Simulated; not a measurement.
# Ir3Nb, PBE: a self-consistent calculation at fixed positions

Program: an electronic-structure code (development build), plane waves with its own PAW datasets. The cell is a known structure type with other elements put in, at an estimated volume. It was generated, and needn't be a real material.

## Input

Lengths are in Å, energies in eV and positions fractional. Keys for the starting density, mixing and convergence are left out.

```yaml
crystal:
  lattice:
    - [3.938617, 0.0, 0.0]
    - [0.0, 3.938617, 0.0]
    - [0.0, 0.0, 3.938617]
  atoms:
    - { symbol: Ir, position: [0.0, 0.5, 0.5] }
    - { symbol: Ir, position: [0.5, 0.0, 0.5] }
    - { symbol: Ir, position: [0.5, 0.5, 0.0] }
    - { symbol: Nb, position: [0.0, 0.0, 0.0] }
kpoints:
  mp_grid: { grid: [5, 5, 5], shift: [0.0, 0.0, 0.0] }
magnetization:
  spin_polarized: false
scf:
  occupations: { method: fermi_dirac }
  lower_state_search: "off"
hamiltonian:
  pseudopotentials: { kind: paw }
  xc: pbe
basis:
  ecutwfc: 420
```

## Result

- Free energy: -40360.6717 eV per cell, -10090.1679 eV per atom (its zero depends on the PAW datasets)
- Energy extrapolated to zero smearing: -40360.6347 eV per cell
- Valence electrons: 64
- k-points at the start of the run: 10
- Spin: not polarised

Electrons near each atom are the smooth valence density's integral over a sphere (radii in Å: Ir 1.40, Nb 1.40). The spheres may overlap, only waves up to 11 Å⁻¹ are summed, and the values aren't ionic charges.

| Atom | Electrons |
|---|---|
| Ir 1 | 16.12 |
| Ir 2 | 16.12 |
| Ir 3 | 16.12 |
| Nb 4 | 11.48 |

Long-wave Fourier components of the smooth valence density, as its integral over the cell times exp(-iG·r), in electrons:

| h k l | d, Å | Re | Im |
|---|---|---|---|
| 0 0 1 | 3.939 | -3.64 | 0.00 |
| 0 1 0 | 3.939 | -3.64 | 0.00 |
| 1 0 0 | 3.939 | -3.64 | 0.00 |
| 0 1 1 | 2.785 | -3.02 | 0.00 |
| 0 1 -1 | 2.785 | -3.02 | 0.00 |
| 1 0 1 | 2.785 | -3.02 | 0.00 |
| 1 0 -1 | 2.785 | -3.02 | 0.00 |
| 1 1 0 | 2.785 | -3.02 | 0.00 |
| 1 -1 0 | 2.785 | -3.02 | 0.00 |
| 1 1 1 | 2.274 | 25.6 | 0.00 |
| 1 1 -1 | 2.274 | 25.6 | 0.00 |
| 1 -1 1 | 2.274 | 25.6 | 0.00 |
| 1 -1 -1 | 2.274 | 25.6 | 0.00 |
| 0 0 2 | 1.969 | 20.0 | 0.00 |

This state isn't known to be the ground state.
